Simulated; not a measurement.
# Cr2Cl4, PBE: a self-consistent calculation at fixed positions

Program: an electronic-structure code (development build), plane waves with its own PAW datasets. The cell is strained, with displaced atoms. It was generated, and needn't be a real material.

## Input

Lengths are in Å, energies in eV and positions fractional. Keys for the starting density, mixing and convergence are left out.

```yaml
crystal:
  lattice:
    - [6.6225, -0.067875, -0.029464]
    - [-0.061068, 5.944609, -0.01724]
    - [-0.015486, -0.010071, 3.492979]
  atoms:
    - { symbol: Cr, position: [0.98504, 0.012671, 0.945283] }
    - { symbol: Cr, position: [0.50994, 0.484468, 0.439649] }
    - { symbol: Cl, position: [0.359688, 0.270094, 0.972661] }
    - { symbol: Cl, position: [0.64531, 0.727791, 0.957521] }
    - { symbol: Cl, position: [0.837587, 0.249842, 0.524399] }
    - { symbol: Cl, position: [0.153446, 0.76442, 0.449442] }
kpoints:
  mp_grid: { grid: [3, 3, 5], shift: [0.5, 0.5, 0.5] }
magnetization:
  spin_polarized: false
scf:
  occupations: { method: gaussian, width: 0.0322 }
  lower_state_search: "off"
hamiltonian:
  pseudopotentials: { kind: paw }
  xc: pbe
basis:
  ecutwfc: 420
```

## Result

- Free energy: -11074.4072 eV per cell, -1845.7345 eV per atom (its zero depends on the PAW datasets)
- Energy extrapolated to zero smearing: -11074.4013 eV per cell
- Valence electrons: 56
- k-points at the start of the run: 23
- Spin: not polarised

Electrons near each atom are the smooth valence density's integral over a sphere (radii in Å: Cr 1.40, Cl 1.28). The spheres may overlap, only waves up to 11 Å⁻¹ are summed, and the values aren't ionic charges.

| Atom | Electrons |
|---|---|
| Cr 1 | 12.92 |
| Cr 2 | 13.12 |
| Cl 3 | 6.24 |
| Cl 4 | 6.22 |
| Cl 5 | 6.23 |
| Cl 6 | 6.17 |

Long-wave Fourier components of the smooth valence density, as the integral over the cell of the density times exp(-iG·r), in electrons:

| h k l | d, Å | Re | Im |
|---|---|---|---|
| 1 0 0 | 6.621 | -0.96 | 2.25 |
| 0 1 0 | 5.944 | -1.01 | -2.16 |
| 1 -1 0 | 4.469 | 22.7 | -0.70 |
| 1 1 0 | 4.378 | 24.1 | 0.50 |
| 0 0 1 | 3.493 | 0.15 | 0.82 |
| 2 0 0 | 3.311 | 14.7 | 0.48 |
| 1 0 -1 | 3.101 | 11.2 | -5.30 |
| 1 0 1 | 3.078 | 7.61 | 5.45 |
| 0 1 -1 | 3.019 | 14.9 | -6.08 |
| 0 1 1 | 3.004 | 17.3 | 6.50 |
| 0 2 0 | 2.972 | 4.91 | 0.88 |
| 2 -1 0 | 2.918 | -12.6 | 4.11 |
| 2 1 0 | 2.867 | 12.2 | 1.15 |
| 1 -1 -1 | 2.754 | 12.0 | 1.74 |

This state isn't known to be the ground state. Spin polarisation was switched off, and a magnetic state may lie much lower.
